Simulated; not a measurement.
# O3TiLaMg2H6Au2, a composed functional: a self-consistent calculation at fixed positions

Program: an electronic-structure code (development build), plane waves with its own PAW datasets. The cell is a stack of two films. It was generated, and needn't be a real material.

## Input

Lengths are in Å, energies in eV and positions fractional. Keys for the starting density, mixing and convergence are left out.

```yaml
crystal:
  lattice:
    - [3.845565, 0.043996, -0.148237]
    - [-0.043996, -3.508786, -0.122826]
    - [-0.455422, 0.377353, 11.052251]
  atoms:
    - { symbol: O, position: [0.815338, 0.32953, 0.090692] }
    - { symbol: O, position: [0.332231, 0.839948, 0.089963] }
    - { symbol: O, position: [0.823224, 0.866133, 0.271542] }
    - { symbol: Ti, position: [0.825394, 0.850907, 0.084598] }
    - { symbol: La, position: [0.288904, 0.356986, 0.266583] }
    - { symbol: Mg, position: [0.789543, 0.143592, 0.446072] }
    - { symbol: Mg, position: [0.77534, 0.142317, 0.749628] }
    - { symbol: H, position: [0.284117, 0.643848, 0.447872] }
    - { symbol: H, position: [0.277335, 0.667433, 0.748149] }
    - { symbol: H, position: [0.284253, 0.138812, 0.596388] }
    - { symbol: H, position: [0.280465, 0.153301, 0.888679] }
    - { symbol: H, position: [0.815656, 0.64316, 0.604063] }
    - { symbol: H, position: [0.79957, 0.639617, 0.89901] }
    - { symbol: Au, position: [0.310203, 0.654384, 0.599237] }
    - { symbol: Au, position: [0.292464, 0.661221, 0.891079] }
kpoints:
  mp_grid: { grid: [5, 5, 2], shift: [0.5, 0.5, 0.5] }
magnetization:
  spin_polarized: false
scf:
  occupations: { method: cold, width: 0.09 }
  lower_state_search: "off"
hamiltonian:
  pseudopotentials: { kind: paw }
  xc: { exchange: r2scan, correlation: pbesol }
basis:
  ecutwfc: 500
```

## Result

- Free energy: -40803.0132 eV per cell, -2720.2009 eV per atom (its zero depends on the PAW datasets)
- Energy extrapolated to zero smearing: -40803.0145 eV per cell
- Valence electrons: 105
- k-points at the start of the run: 25
- Spin: not polarised

Electrons near each atom are the smooth valence density's integral over a sphere (radii in Å: O 0.95, Ti 1.40, La 1.40, Mg 1.40, H 0.66, Au 1.40). The spheres may overlap, only waves up to 11 Å⁻¹ are summed, and the values aren't ionic charges.

| Atom | Electrons |
|---|---|
| O 1 | 5.99 |
| O 2 | 5.85 |
| O 3 | 5.76 |
| Ti 4 | 12.82 |
| La 5 | 8.38 |
| Mg 6 | 9.09 |
| Mg 7 | 8.74 |
| H 8 | 0.73 |
| H 9 | 0.84 |
| H 10 | 0.73 |
| H 11 | 0.73 |
| H 12 | 0.65 |
| H 13 | 0.68 |
| Au 14 | 18.44 |
| Au 15 | 18.35 |

Long-wave Fourier components of the smooth valence density, as its integral over the cell times exp(-iG·r), in electrons:

| h k l | d, Å | Re | Im |
|---|---|---|---|
| 0 0 1 | 11.006 | 7.21 | 3.57 |
| 0 0 2 | 5.503 | 3.89 | -9.16 |
| 1 0 0 | 3.835 | -1.51 | -5.96 |
| 1 0 -1 | 3.716 | -12.1 | 7.60 |
| 0 0 3 | 3.669 | -4.70 | 3.73 |
| 1 0 1 | 3.534 | 16.5 | -6.78 |
| 0 1 0 | 3.502 | -0.98 | 17.5 |
| 0 1 -1 | 3.407 | 7.85 | 18.4 |
| 1 0 -2 | 3.273 | -4.07 | -3.73 |
| 0 1 1 | 3.271 | -5.79 | 1.48 |
| 0 1 -2 | 3.053 | -10.1 | 9.93 |
| 1 0 2 | 3.033 | 1.21 | -4.13 |
| 0 1 2 | 2.864 | 4.41 | 7.02 |
| 1 0 -3 | 2.765 | -36.1 | 9.48 |

This state isn't known to be the ground state.
